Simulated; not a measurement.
# As2Ge2Nb2, PBE: a self-consistent calculation at fixed positions

Program: an electronic-structure code (development build), plane waves with its own PAW datasets. The cell is a known structure type with other elements put in, at an estimated volume. It was generated, and needn't be a real material.

## Input

Lengths are in Å, energies in eV and positions fractional. Keys for the starting density, mixing and convergence are left out.

```yaml
crystal:
  lattice:
    - [3.541555, 0.0, 0.0]
    - [0.0, 3.541555, 0.0]
    - [0.0, 0.0, 8.014051]
  atoms:
    - { symbol: As, position: [0.25, 0.25, 0.6117] }
    - { symbol: As, position: [0.75, 0.75, 0.3883] }
    - { symbol: Ge, position: [0.75, 0.25, 0.0] }
    - { symbol: Ge, position: [0.25, 0.75, 0.0] }
    - { symbol: Nb, position: [0.25, 0.25, 0.2558] }
    - { symbol: Nb, position: [0.75, 0.75, 0.7442] }
kpoints:
  mp_grid: { grid: [5, 5, 3], shift: [0.0, 0.0, 0.5] }
magnetization:
  spin_polarized: false
scf:
  occupations: { method: fermi_dirac }
  lower_state_search: "off"
hamiltonian:
  pseudopotentials: { kind: paw }
  xc: pbe
basis:
  ecutwfc: 420
```

## Result

- Free energy: -27409.4534 eV per cell, -4568.2422 eV per atom (its zero depends on the PAW datasets)
- Energy extrapolated to zero smearing: -27409.4171 eV per cell
- Valence electrons: 84
- k-points at the start of the run: 12
- Spin: not polarised

Electrons near each atom are the smooth valence density's integral over a sphere (radii in Å: As 1.40, Ge 1.40, Nb 1.40). The spheres may overlap, only waves up to 11 Å⁻¹ are summed, and the values aren't ionic charges.

| Atom | Electrons |
|---|---|
| As 1 | 14.21 |
| As 2 | 14.21 |
| Ge 3 | 13.45 |
| Ge 4 | 13.45 |
| Nb 5 | 11.43 |
| Nb 6 | 11.43 |

Long-wave Fourier components of the smooth valence density, as its integral over the cell times exp(-iG·r), in electrons:

| h k l | d, Å | Re | Im |
|---|---|---|---|
| 0 0 1 | 8.014 | 3.96 | 0.00 |
| 0 0 2 | 4.007 | 8.56 | 0.00 |
| 0 1 1 | 3.239 | -1.10 | 0.00 |
| 0 1 -1 | 3.239 | 1.10 | 0.00 |
| 1 0 1 | 3.239 | -1.10 | 0.00 |
| 1 0 -1 | 3.239 | 1.10 | 0.00 |
| 0 0 3 | 2.671 | 28.6 | 0.00 |
| 0 1 2 | 2.654 | -17.4 | 0.00 |
| 0 1 -2 | 2.654 | 17.4 | 0.00 |
| 1 0 2 | 2.654 | -17.4 | 0.00 |
| 1 0 -2 | 2.654 | 17.4 | 0.00 |
| 1 1 0 | 2.504 | -11.0 | 0.00 |
| 1 -1 0 | 2.504 | 11.0 | 0.00 |
| 1 1 1 | 2.390 | 30.0 | 0.00 |

This state isn't known to be the ground state.
